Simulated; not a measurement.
# Rh2B2Ir, r2SCANh: a self-consistent calculation at fixed positions

Program: an electronic-structure code (development build), plane waves with its own PAW datasets. The cell is a known structure type with other elements put in, at an estimated volume. It was generated, and needn't be a real material.

## Input

Lengths are in Å, energies in eV and positions fractional. Keys for the starting density, mixing and convergence are left out.

```yaml
crystal:
  lattice:
    - [0.0, 2.944221, 0.0]
    - [2.944221, 0.0, 0.0]
    - [1.47211, 1.47211, -6.270194]
  atoms:
    - { symbol: Rh, position: [0.37347, 0.37347, 0.25306] }
    - { symbol: Rh, position: [0.62653, 0.62653, 0.74694] }
    - { symbol: B, position: [0.75, 0.25, 0.5] }
    - { symbol: B, position: [0.25, 0.75, 0.5] }
    - { symbol: Ir, position: [0.0, 0.0, 0.0] }
kpoints:
  mp_grid: { grid: [4, 4, 2], shift: [0, 0, 0] }
magnetization:
  spin_polarized: false
scf:
  occupations: { method: fermi_dirac }
hamiltonian:
  pseudopotentials: { kind: paw }
  xc: r2scanh
basis:
  ecutwfc: 500
```

## Result

The hybrid ran on the mesh above. Its free energy and density were then corrected to a 6×6×3 mesh, by adding the change that an r2SCAN run showed between the two meshes.

- Free energy: -25088.6982 eV per cell, -5017.7396 eV per atom (its zero depends on the PAW datasets)
- Valence electrons: 57
- k-points at the start of the run: 14
- Spin: not polarised

Electrons near each atom are the smooth valence density's integral over a sphere (radii in Å: Rh 1.40, B 1.15, Ir 1.40). The spheres may overlap, only waves up to 11 Å⁻¹ are summed, and the values aren't ionic charges.

| Atom | Electrons |
|---|---|
| Rh 1 | 16.90 |
| Rh 2 | 16.90 |
| B 3 | 3.14 |
| B 4 | 3.14 |
| Ir 5 | 16.23 |

Long-wave Fourier components of the smooth valence density, as its integral over the cell times exp(-iG·r), in electrons:

| h k l | d, Å | Re | Im |
|---|---|---|---|
| 0 0 1 | 6.270 | 9.32 | 0.00 |
| 0 0 2 | 3.135 | -8.99 | 0.00 |
| 0 1 0 | 2.866 | -4.82 | 0.00 |
| 1 0 0 | 2.866 | -4.82 | 0.00 |
| 0 1 1 | 2.866 | -4.82 | 0.00 |
| 1 0 1 | 2.866 | -4.82 | 0.00 |
| 0 1 -1 | 2.407 | 20.2 | 0.00 |
| 1 0 -1 | 2.407 | 20.2 | 0.00 |
| 0 1 2 | 2.407 | 20.2 | 0.00 |
| 1 0 2 | 2.407 | 20.2 | 0.00 |
| 0 0 3 | 2.090 | 6.14 | 0.00 |
| 1 1 1 | 2.082 | 19.1 | 0.00 |
| 1 -1 0 | 2.082 | 19.1 | 0.00 |
| 1 1 0 | 1.976 | 6.17 | 0.00 |

This state isn't known to be the ground state.
